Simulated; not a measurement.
# Ge3Ti2Cu, revPBE with spin-orbit coupling: a self-consistent calculation at fixed positions

Program: an electronic-structure code (development build), plane waves with its own PAW datasets. The cell is a known structure type with other elements put in, at an estimated volume. It was generated, and needn't be a real material.

## Input

Lengths are in Å, energies in eV and positions fractional. Keys for the starting density, mixing and convergence are left out.

```yaml
crystal:
  lattice:
    - [3.54578, 0.0, 0.0]
    - [0.0, 3.54578, 0.0]
    - [0.0, 0.0, 7.811685]
  atoms:
    - { symbol: Ge, position: [0.0, 0.5, 0.3835] }
    - { symbol: Ge, position: [0.5, 0.0, 0.6165] }
    - { symbol: Ti, position: [0.0, 0.5, 0.7315] }
    - { symbol: Ti, position: [0.5, 0.0, 0.2685] }
    - { symbol: Ge, position: [0.5, 0.5, 0.0] }
    - { symbol: Cu, position: [0.0, 0.0, 0.0] }
kpoints:
  mp_grid: { grid: [5, 5, 3], shift: [0.0, 0.0, 0.0] }
magnetization:
  noncollinear: true
  spin_orbit: true
scf:
  occupations: { method: gaussian, width: 0.2376 }
hamiltonian:
  pseudopotentials: { kind: paw_fr }
  xc: revpbe
basis:
  ecutwfc: 420
```

## Result

- Free energy: -24532.8599 eV per cell, -4088.8100 eV per atom (its zero depends on the PAW datasets)
- Energy extrapolated to zero smearing: -24532.7767 eV per cell
- Valence electrons: 85
- k-points at the start of the run: 12
- Spin: spinor wavefunctions, with every site's spin moment under 0.01 μB

Electrons near each atom are the smooth valence density's integral over a sphere (radii in Å: Ge 1.40, Ti 1.40, Cu 1.40). The spheres may overlap, only waves up to 11 Å⁻¹ are summed, and the values aren't ionic charges.

| Atom | Electrons |
|---|---|
| Ge 1 | 13.03 |
| Ge 2 | 13.03 |
| Ti 3 | 10.91 |
| Ti 4 | 10.91 |
| Ge 5 | 13.11 |
| Cu 6 | 18.71 |

Long-wave Fourier components of the smooth valence density, as its integral over the cell times exp(-iG·r), in electrons:

| h k l | d, Å | Re | Im |
|---|---|---|---|
| 0 0 1 | 7.812 | 9.19 | 0.00 |
| 0 0 2 | 3.906 | 12.4 | 0.00 |
| 0 1 0 | 3.546 | 4.98 | 0.00 |
| 1 0 0 | 3.546 | 4.98 | 0.00 |
| 0 1 1 | 3.229 | 4.93 | -1.78 |
| 0 1 -1 | 3.229 | 4.93 | 1.78 |
| 1 0 1 | 3.229 | 4.93 | 1.78 |
| 1 0 -1 | 3.229 | 4.93 | -1.78 |
| 0 1 2 | 2.625 | 4.71 | -14.7 |
| 0 1 -2 | 2.625 | 4.71 | 14.7 |
| 1 0 2 | 2.625 | 4.71 | 14.7 |
| 1 0 -2 | 2.625 | 4.71 | -14.7 |
| 0 0 3 | 2.604 | 37.2 | 0.00 |
| 1 1 0 | 2.507 | -7.66 | 0.00 |

This state isn't known to be the ground state.
